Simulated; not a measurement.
# Ba2S6Ta2, HSE06: a self-consistent calculation at fixed positions

Program: an electronic-structure code (development build), plane waves with its own PAW datasets. The cell is strained, with displaced atoms. It was generated, and needn't be a real material.

## Input

Lengths are in Å, energies in eV and positions fractional. Keys for the starting density, mixing and convergence are left out.

```yaml
crystal:
  lattice:
    - [6.742101, -0.013875, 0.007259]
    - [-3.383066, 5.910783, 0.010691]
    - [0.00609, 0.013874, 5.69165]
  atoms:
    - { symbol: Ba, position: [0.326912, 0.657904, 0.71724] }
    - { symbol: Ba, position: [0.678506, 0.344786, 0.234093] }
    - { symbol: S, position: [0.186434, 0.341754, 0.226325] }
    - { symbol: S, position: [0.832795, 0.133285, 0.732406] }
    - { symbol: S, position: [0.654249, 0.79898, 0.237438] }
    - { symbol: S, position: [0.832055, 0.658088, 0.776341] }
    - { symbol: S, position: [0.194362, 0.842471, 0.252219] }
    - { symbol: S, position: [0.320526, 0.181872, 0.757188] }
    - { symbol: Ta, position: [0.997036, 0.000942, 0.994327] }
    - { symbol: Ta, position: [0.01544, 0.015742, 0.493505] }
kpoints:
  mp_grid: { grid: [2, 2, 2], shift: [0, 0, 0] }
magnetization:
  spin_polarized: false
scf:
  occupations: { method: fermi_dirac }
hamiltonian:
  pseudopotentials: { kind: paw }
  xc: hse06
basis:
  ecutwfc: 420
```

## Result

The hybrid ran on the mesh above. Its free energy and density were then corrected to a 3×3×3 mesh, by adding the change that a PBE run showed between the two meshes.

- Free energy: -37204.5460 eV per cell, -3720.4546 eV per atom (its zero depends on the PAW datasets)
- Valence electrons: 82
- k-points at the start of the run: 8
- Spin: not polarised

Electrons near each atom are the smooth valence density's integral over a sphere (radii in Å: Ba 1.40, S 1.32, Ta 1.40). The spheres may overlap, only waves up to 11 Å⁻¹ are summed, and the values aren't ionic charges.

| Atom | Electrons |
|---|---|
| Ba 1 | 7.31 |
| Ba 2 | 7.30 |
| S 3 | 5.52 |
| S 4 | 5.74 |
| S 5 | 5.46 |
| S 6 | 5.49 |
| S 7 | 5.46 |
| S 8 | 5.64 |
| Ta 9 | 11.59 |
| Ta 10 | 11.47 |

Long-wave Fourier components of the smooth valence density, as its integral over the cell times exp(-iG·r), in electrons:

| h k l | d, Å | Re | Im |
|---|---|---|---|
| 0 1 0 | 5.904 | 17.3 | -0.27 |
| 1 -1 0 | 5.865 | 20.8 | 0.85 |
| 1 0 0 | 5.845 | 18.2 | -1.71 |
| 0 0 1 | 5.692 | 0.79 | -0.23 |
| 0 1 1 | 4.107 | -2.20 | 0.87 |
| 0 1 -1 | 4.088 | 1.17 | -1.00 |
| 1 0 1 | 4.086 | 2.37 | 3.64 |
| 1 -1 -1 | 4.086 | 4.48 | -2.53 |
| 1 -1 1 | 4.083 | -1.70 | -0.63 |
| 1 0 -1 | 4.069 | -1.58 | 0.87 |
| 1 -2 0 | 3.405 | 16.6 | 2.69 |
| 1 1 0 | 3.393 | 16.5 | -2.19 |
| 2 -1 0 | 3.371 | 16.7 | -0.36 |
| 0 2 0 | 2.952 | 2.92 | -2.09 |

This state isn't known to be the ground state.
